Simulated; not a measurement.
# Cu2Cr4Nd8, a composed functional: a self-consistent calculation at fixed positions

Program: an electronic-structure code (development build), plane waves with its own PAW datasets. The cell is a known structure type with other elements put in, at an estimated volume. It was generated, and needn't be a real material.

## Input

Lengths are in Å, energies in eV and positions fractional. Keys for the starting density, mixing and convergence are left out.

```yaml
crystal:
  lattice:
    - [0.0, 5.34645406, 5.34645406]
    - [5.34645406, 0.0, 5.34645406]
    - [5.34645406, 5.34645406, 0.0]
  atoms:
    - { symbol: Cu, position: [0.125, 0.125, 0.125] }
    - { symbol: Cu, position: [0.875, 0.875, 0.875] }
    - { symbol: Cr, position: [0.5, 0.5, 0.5] }
    - { symbol: Cr, position: [0.0, 0.5, 0.5] }
    - { symbol: Cr, position: [0.5, 0.5, 0.0] }
    - { symbol: Cr, position: [0.5, 0.0, 0.5] }
    - { symbol: Nd, position: [0.2616, 0.2616, 0.2616] }
    - { symbol: Nd, position: [0.2848, 0.7384, 0.7384] }
    - { symbol: Nd, position: [0.2616, 0.2616, 0.7152] }
    - { symbol: Nd, position: [0.7384, 0.2848, 0.7384] }
    - { symbol: Nd, position: [0.7152, 0.2616, 0.2616] }
    - { symbol: Nd, position: [0.7384, 0.7384, 0.7384] }
    - { symbol: Nd, position: [0.2616, 0.7152, 0.2616] }
    - { symbol: Nd, position: [0.7384, 0.7384, 0.2848] }
kpoints:
  mp_grid: { grid: [3, 3, 3], shift: [0.0, 0.0, 0.0] }
magnetization:
  spin_polarized: false
scf:
  occupations: { method: fermi_dirac }
  lower_state_search: "off"
hamiltonian:
  pseudopotentials: { kind: paw }
  xc: { exchange: { rpw86: 0.85, b88: 0.15 }, correlation: lyp }
basis:
  ecutwfc: 420
```

## Result

- Free energy: -85907.7521 eV per cell, -6136.2680 eV per atom (its zero depends on the PAW datasets)
- Energy extrapolated to zero smearing: -85906.0904 eV per cell
- Valence electrons: 206
- k-points at the start of the run: 4
- Spin: not polarised

Electrons near each atom are the smooth valence density's integral over a sphere (radii in Å: Cu 1.40, Cr 1.40, Nd 1.40). The spheres may overlap, only waves up to 11 Å⁻¹ are summed, and the values aren't ionic charges.

| Atom | Electrons |
|---|---|
| Cu 1 | 18.93 |
| Cu 2 | 18.93 |
| Cr 3 | 14.11 |
| Cr 4 | 14.11 |
| Cr 5 | 14.11 |
| Cr 6 | 14.11 |
| Nd 7 | 11.98 |
| Nd 8 | 11.98 |
| Nd 9 | 11.98 |
| Nd 10 | 11.98 |
| Nd 11 | 11.98 |
| Nd 12 | 11.98 |
| Nd 13 | 11.98 |
| Nd 14 | 11.98 |

Long-wave Fourier components of the smooth valence density, as its integral over the cell times exp(-iG·r), in electrons:

| h k l | d, Å | Re | Im |
|---|---|---|---|
| 0 1 0 | 6.174 | -10.3 | 0.00 |
| 1 0 0 | 6.174 | -10.3 | 0.00 |
| 1 1 1 | 6.174 | 10.3 | 0.00 |
| 0 0 1 | 6.174 | -10.3 | 0.00 |
| 1 -1 0 | 3.780 | 33.5 | 0.00 |
| 0 1 -1 | 3.780 | 33.5 | 0.00 |
| 1 0 -1 | 3.780 | 33.5 | 0.00 |
| 1 1 2 | 3.780 | -33.5 | 0.00 |
| 1 2 1 | 3.780 | -33.5 | 0.00 |
| 2 1 1 | 3.780 | -33.5 | 0.00 |
| 0 2 1 | 3.224 | -39.1 | 0.00 |
| 1 -1 1 | 3.224 | 39.1 | 0.00 |
| 1 -1 -1 | 3.224 | 39.1 | 0.00 |
| 2 0 1 | 3.224 | -39.1 | 0.00 |

This state isn't known to be the ground state.
